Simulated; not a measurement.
# SnRb2I6, LDA: a self-consistent calculation at fixed positions

Program: an electronic-structure code (development build), plane waves with its own PAW datasets. The cell matches entry 1010052 of the Crystallography Open Database, at 0.987 times its volume per atom.

## Input

Lengths are in Å, energies in eV and positions fractional. Keys for the starting density, mixing and convergence are left out.

```yaml
crystal:
  lattice:
    - [0.0, 5.775498, 5.775498]
    - [5.775498, 0.0, 5.775498]
    - [5.775498, 5.775498, 0.0]
  atoms:
    - { symbol: Sn, position: [0.0, 0.0, 0.0] }
    - { symbol: Rb, position: [0.25, 0.25, 0.25] }
    - { symbol: Rb, position: [0.75, 0.75, 0.75] }
    - { symbol: I, position: [0.755, 0.245, 0.245] }
    - { symbol: I, position: [0.245, 0.755, 0.245] }
    - { symbol: I, position: [0.245, 0.755, 0.755] }
    - { symbol: I, position: [0.755, 0.245, 0.755] }
    - { symbol: I, position: [0.245, 0.245, 0.755] }
    - { symbol: I, position: [0.755, 0.755, 0.245] }
kpoints:
  mp_grid: { grid: [3, 3, 3], shift: [0.0, 0.0, 0.0] }
magnetization:
  spin_polarized: false
scf:
  occupations: { method: fermi_dirac }
  lower_state_search: "off"
hamiltonian:
  pseudopotentials: { kind: paw }
  xc: lda
basis:
  ecutwfc: 420
```

## Result

- Free energy: -56363.6523 eV per cell, -6262.6280 eV per atom (its zero depends on the PAW datasets)
- Energy extrapolated to zero smearing: -56363.6357 eV per cell
- Valence electrons: 134
- k-points at the start of the run: 4
- Spin: not polarised

Electrons near each atom are the smooth valence density's integral over a sphere (radii in Å: Sn 1.40, Rb 1.40, I 1.40). The spheres may overlap, only waves up to 11 Å⁻¹ are summed, and the values aren't ionic charges.

| Atom | Electrons |
|---|---|
| Sn 1 | 12.21 |
| Rb 2 | 7.42 |
| Rb 3 | 7.42 |
| I 4 | 15.10 |
| I 5 | 15.10 |
| I 6 | 15.10 |
| I 7 | 15.10 |
| I 8 | 15.10 |
| I 9 | 15.10 |

Long-wave Fourier components of the smooth valence density, as its integral over the cell times exp(-iG·r), in electrons:

| h k l | d, Å | Re | Im |
|---|---|---|---|
| 0 0 1 | 6.669 | 15.0 | 0.00 |
| 0 1 0 | 6.669 | 15.0 | 0.00 |
| 1 0 0 | 6.669 | 15.0 | 0.00 |
| 1 1 1 | 6.669 | 15.0 | 0.00 |
| 0 1 1 | 5.776 | 26.9 | 0.00 |
| 1 0 1 | 5.776 | 26.9 | 0.00 |
| 1 1 0 | 5.776 | 26.9 | 0.00 |
| 0 1 -1 | 4.084 | -3.97 | 0.00 |
| 1 0 -1 | 4.084 | -3.97 | 0.00 |
| 1 1 2 | 4.084 | -3.97 | 0.00 |
| 1 2 1 | 4.084 | -3.97 | 0.00 |
| 1 -1 0 | 4.084 | -3.97 | 0.00 |
| 2 1 1 | 4.084 | -3.97 | 0.00 |
| 0 1 2 | 3.483 | 8.35 | 0.00 |

This state isn't known to be the ground state.
